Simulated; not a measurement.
# TmS2Na, r2SCAN: a self-consistent calculation at fixed positions

Program: an electronic-structure code (development build), plane waves with its own PAW datasets. The cell is a slab in vacuum. It was generated, and needn't be a real material.

## Input

Lengths are in Å, energies in eV and positions fractional. Keys for the starting density, mixing and convergence are left out.

```yaml
crystal:
  lattice:
    - [8.112639, 0.0, 0.0]
    - [0.254728, -4.025651, 0.0]
    - [0.0, 0.0, 10.690192]
  atoms:
    - { symbol: Tm, position: [0.901552, 0.742766, 0.148882] }
    - { symbol: S, position: [0.65273, 0.212839, 0.153314] }
    - { symbol: S, position: [0.08961, 0.21825, 0.117596] }
    - { symbol: Na, position: [0.365596, 0.749144, 0.159554] }
kpoints:
  mp_grid: { grid: [3, 5, 1], shift: [0.0, 0.5, 0.0] }
magnetization:
  spin_polarized: true
scf:
  occupations: { method: gaussian, width: 0.1773 }
hamiltonian:
  pseudopotentials: { kind: paw }
  xc: r2scan
basis:
  ecutwfc: 500
```

## Result

- Free energy: -16228.2885 eV per cell, -4057.0721 eV per atom (its zero depends on the PAW datasets)
- Energy extrapolated to zero smearing: -16228.2807 eV per cell
- Valence electrons: 44
- k-points at the start of the run: 8
- Spin: collinear
- Total spin moment of the cell: about 2.0 μB

Electrons near each atom are the smooth valence density's integral over a sphere (radii in Å: Tm 1.40, S 1.32, Na 1.40). The spheres may overlap, only waves up to 11 Å⁻¹ are summed, and the values aren't ionic charges. The spin moments are the program's own, from other spheres that don't overlap.

| Atom | Electrons | Spin moment, μB |
|---|---|---|
| Tm 1 | 20.68 | 1.75 |
| S 2 | 5.24 | 0.11 |
| S 3 | 5.42 | 0.04 |
| Na 4 | 8.14 | 0.00 |

Long-wave Fourier components of the smooth valence density, as its integral over the cell times exp(-iG·r), in electrons:

| h k l | d, Å | Re | Im |
|---|---|---|---|
| 0 0 1 | 10.690 | 25.3 | -33.5 |
| 1 0 0 | 8.096 | 13.1 | 7.72 |
| 1 0 1 | 6.454 | 14.7 | -5.20 |
| 1 0 -1 | 6.454 | 2.41 | 13.5 |
| 0 0 2 | 5.345 | -10.4 | -35.4 |
| 1 0 2 | 4.461 | 5.06 | -13.7 |
| 1 0 -2 | 4.461 | -7.46 | 9.10 |
| 2 0 0 | 4.048 | 5.34 | 16.6 |
| 0 1 0 | 4.026 | 0.95 | 17.1 |
| 2 0 1 | 3.786 | 17.5 | 5.18 |
| 2 0 -1 | 3.786 | -10.6 | 13.0 |
| 0 1 1 | 3.767 | 15.1 | 8.78 |
| 0 1 -1 | 3.767 | -13.9 | 9.96 |
| 1 1 0 | 3.699 | -4.08 | 8.10 |

This state isn't known to be the ground state. An open f shell has many self-consistent states, and a run often ends in a higher one.
